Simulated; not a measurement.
# Br4Rb2I2Sb, HSE06: a self-consistent calculation at fixed positions

Program: an electronic-structure code (development build), plane waves with its own PAW datasets. The cell is a known structure type with other elements put in, then strained and with its atoms displaced. It was generated, and needn't be a real material.

## Input

Lengths are in Å, energies in eV and positions fractional. Keys for the starting density, mixing and convergence are left out.

```yaml
crystal:
  lattice:
    - [-4.150532, 4.255149, 4.468057]
    - [4.340004, -4.304388, 4.69055]
    - [4.102438, 4.256293, -4.513951]
  atoms:
    - { symbol: Br, position: [0.195185, 0.226203, 0.410731] }
    - { symbol: Br, position: [0.197036, 0.796135, 0.005501] }
    - { symbol: Br, position: [0.798256, 0.780143, 0.578405] }
    - { symbol: Br, position: [0.79526, 0.243192, 0.011546] }
    - { symbol: Rb, position: [0.279486, 0.755225, 0.541714] }
    - { symbol: Rb, position: [0.742306, 0.213696, 0.484046] }
    - { symbol: I, position: [0.389615, 0.352287, 0.012571] }
    - { symbol: I, position: [0.656117, 0.660111, 0.001471] }
    - { symbol: Sb, position: [0.99154, 0.998301, 0.00114] }
kpoints:
  mp_grid: { grid: [2, 2, 2], shift: [0, 0, 0] }
magnetization:
  spin_polarized: false
scf:
  occupations: { method: cold, width: 0.1138 }
hamiltonian:
  pseudopotentials: { kind: paw }
  xc: hse06
basis:
  ecutwfc: 420
```

## Result

The hybrid ran on the mesh above. Its free energy and density were then corrected to a 3×3×3 mesh, by adding the change that a PBE run showed between the two meshes.

- Free energy: -39210.9253 eV per cell, -4356.7695 eV per atom (its zero depends on the PAW datasets)
- Valence electrons: 95
- k-points at the start of the run: 8
- Spin: not polarised

Electrons near each atom are the smooth valence density's integral over a sphere (radii in Å: Br 1.40, Rb 1.40, I 1.40, Sb 1.40). The spheres may overlap, only waves up to 11 Å⁻¹ are summed, and the values aren't ionic charges.

| Atom | Electrons |
|---|---|
| Br 1 | 6.21 |
| Br 2 | 6.20 |
| Br 3 | 6.18 |
| Br 4 | 6.13 |
| Rb 5 | 7.43 |
| Rb 6 | 7.43 |
| I 7 | 15.11 |
| I 8 | 15.12 |
| Sb 9 | 13.14 |

Long-wave Fourier components of the smooth valence density, as its integral over the cell times exp(-iG·r), in electrons:

| h k l | d, Å | Re | Im |
|---|---|---|---|
| 0 1 0 | 6.336 | 1.68 | 0.65 |
| 0 1 -1 | 6.265 | 3.71 | -0.17 |
| 1 0 0 | 6.200 | -1.34 | 3.83 |
| 1 0 -1 | 6.079 | -1.53 | 2.87 |
| 1 -1 0 | 6.025 | 29.0 | -1.16 |
| 0 0 1 | 5.959 | 29.8 | -1.19 |
| 1 1 -1 | 4.576 | 11.4 | -0.30 |
| 1 -1 1 | 4.255 | 31.9 | -7.37 |
| 1 -1 -1 | 4.218 | 31.0 | -3.62 |
| 0 2 -1 | 3.711 | 11.3 | 4.33 |
| 1 1 0 | 3.669 | 15.4 | 1.21 |
| 1 1 -2 | 3.591 | 13.9 | 3.87 |
| 2 0 -1 | 3.581 | 18.1 | 0.83 |
| 1 -2 0 | 3.560 | -6.17 | 0.13 |

This state isn't known to be the ground state.
